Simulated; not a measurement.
# RbHg, a composed functional: a self-consistent calculation at fixed positions

Program: an electronic-structure code (development build), plane waves with its own PAW datasets. The cell is a known structure type with other elements put in, at an estimated volume. It was generated, and needn't be a real material.

## Input

Lengths are in Å, energies in eV and positions fractional. Keys for the starting density, mixing and convergence are left out.

```yaml
crystal:
  lattice:
    - [0.0, 3.327534, 3.327534]
    - [3.327534, 0.0, 3.327534]
    - [3.327534, 3.327534, 0.0]
  atoms:
    - { symbol: Rb, position: [0.0, 0.0, 0.0] }
    - { symbol: Hg, position: [0.5, 0.5, 0.5] }
kpoints:
  mp_grid: { grid: [5, 5, 5], shift: [0.0, 0.0, 0.0] }
magnetization:
  spin_polarized: false
scf:
  occupations: { method: tetrahedron }
  lower_state_search: "off"
hamiltonian:
  pseudopotentials: { kind: paw }
  xc: { exchange: rpw86, correlation: lyp }
basis:
  ecutwfc: 420
```

## Result

- Free energy: -17183.9505 eV per cell, -8591.9752 eV per atom (its zero depends on the PAW datasets)
- Valence electrons: 29
- k-points at the start of the run: 10
- Spin: not polarised

Electrons near each atom are the smooth valence density's integral over a sphere (radii in Å: Rb 1.40, Hg 1.40). The spheres may overlap, only waves up to 11 Å⁻¹ are summed, and the values aren't ionic charges.

| Atom | Electrons |
|---|---|
| Rb 1 | 7.49 |
| Hg 2 | 18.58 |

Long-wave Fourier components of the smooth valence density, as its integral over the cell times exp(-iG·r), in electrons:

| h k l | d, Å | Re | Im |
|---|---|---|---|
| 0 0 1 | 3.842 | -9.45 | 0.00 |
| 0 1 0 | 3.842 | -9.45 | 0.00 |
| 1 0 0 | 3.842 | -9.45 | 0.00 |
| 1 1 1 | 3.842 | -9.45 | 0.00 |
| 0 1 1 | 3.328 | 18.2 | 0.00 |
| 1 0 1 | 3.328 | 18.2 | 0.00 |
| 1 1 0 | 3.328 | 18.2 | 0.00 |
| 0 1 -1 | 2.353 | 12.5 | 0.00 |
| 1 0 -1 | 2.353 | 12.5 | 0.00 |
| 1 1 2 | 2.353 | 12.5 | 0.00 |
| 1 2 1 | 2.353 | 12.5 | 0.00 |
| 1 -1 0 | 2.353 | 12.5 | 0.00 |
| 2 1 1 | 2.353 | 12.5 | 0.00 |
| 0 2 1 | 2.007 | -5.91 | 0.00 |

This state isn't known to be the ground state.
